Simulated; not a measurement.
# Pt6B2Pr2, PBE: a self-consistent calculation at fixed positions

Program: an electronic-structure code (development build), plane waves with its own PAW datasets. The cell is strained, with displaced atoms. It was generated, and needn't be a real material.

## Input

Lengths are in Å, energies in eV and positions fractional. Keys for the starting density, mixing and convergence are left out.

```yaml
crystal:
  lattice:
    - [3.982518, 0.002834, -5.121258]
    - [0.018116, 4.053203, 0.012063]
    - [3.986367, 0.033398, 5.124297]
  atoms:
    - { symbol: Pt, position: [0.205728, 0.539465, 0.736922] }
    - { symbol: Pt, position: [0.783425, 0.47492, 0.274329] }
    - { symbol: Pt, position: [0.976305, 0.995753, 0.464979] }
    - { symbol: Pt, position: [0.530548, 0.999819, 0.99202] }
    - { symbol: B, position: [0.415267, 0.448268, 0.071025] }
    - { symbol: B, position: [0.897579, 0.488105, 0.564735] }
    - { symbol: Pr, position: [0.99166, 0.003472, 0.034217] }
    - { symbol: Pr, position: [0.506337, 0.977041, 0.4812] }
    - { symbol: Pt, position: [0.204977, 0.548245, 0.285624] }
    - { symbol: Pt, position: [0.718258, 0.442849, 0.814775] }
kpoints:
  mp_grid: { grid: [3, 5, 3], shift: [0.5, 0.0, 0.0] }
magnetization:
  spin_polarized: true
scf:
  occupations: { method: fermi_dirac, width: 0.0177 }
hamiltonian:
  pseudopotentials: { kind: paw }
  xc: pbe
basis:
  ecutwfc: 420
```

## Result

- Free energy: -89324.4821 eV per cell, -8932.4482 eV per atom (its zero depends on the PAW datasets)
- Energy extrapolated to zero smearing: -89324.4743 eV per cell
- Valence electrons: 140
- k-points at the start of the run: 23
- Spin: collinear
- Total spin moment of the cell: about 3.9 μB

Electrons near each atom are the smooth valence density's integral over a sphere (radii in Å: Pt 1.40, B 1.15, Pr 1.40). The spheres may overlap, only waves up to 11 Å⁻¹ are summed, and the values aren't ionic charges. The spin moments are the program's own, from other spheres that don't overlap.

| Atom | Electrons | Spin moment, μB |
|---|---|---|
| Pt 1 | 17.05 | -0.02 |
| Pt 2 | 17.53 | -0.01 |
| Pt 3 | 17.34 | -0.01 |
| Pt 4 | 17.12 | -0.01 |
| B 5 | 2.83 | -0.01 |
| B 6 | 3.58 | 0.00 |
| Pr 7 | 10.72 | 1.76 |
| Pr 8 | 10.51 | 1.98 |
| Pt 9 | 17.27 | -0.05 |
| Pt 10 | 17.18 | -0.05 |

Long-wave Fourier components of the smooth valence density, as its integral over the cell times exp(-iG·r), in electrons:

| h k l | d, Å | Re | Im |
|---|---|---|---|
| 0 0 1 | 6.292 | -0.78 | -6.96 |
| 1 0 0 | 6.288 | 8.97 | 7.15 |
| 1 0 -1 | 5.123 | -17.7 | 15.5 |
| 0 1 0 | 4.053 | -12.9 | 1.06 |
| 1 0 1 | 3.984 | -15.4 | -2.27 |
| 0 1 1 | 3.424 | 3.88 | -7.53 |
| 1 1 0 | 3.412 | 5.60 | 5.94 |
| 1 -1 0 | 3.401 | -18.6 | 2.30 |
| 0 1 -1 | 3.391 | -1.33 | -0.88 |
| 1 -1 -1 | 3.188 | -6.53 | -2.60 |
| 1 1 -1 | 3.169 | -4.61 | -3.59 |
| 0 0 2 | 3.146 | -5.45 | 17.3 |
| 2 0 0 | 3.144 | -5.75 | -9.80 |
| 1 0 -2 | 3.140 | 1.44 | 6.94 |

This state isn't known to be the ground state. An open f shell has many self-consistent states, and a run often ends in a higher one.
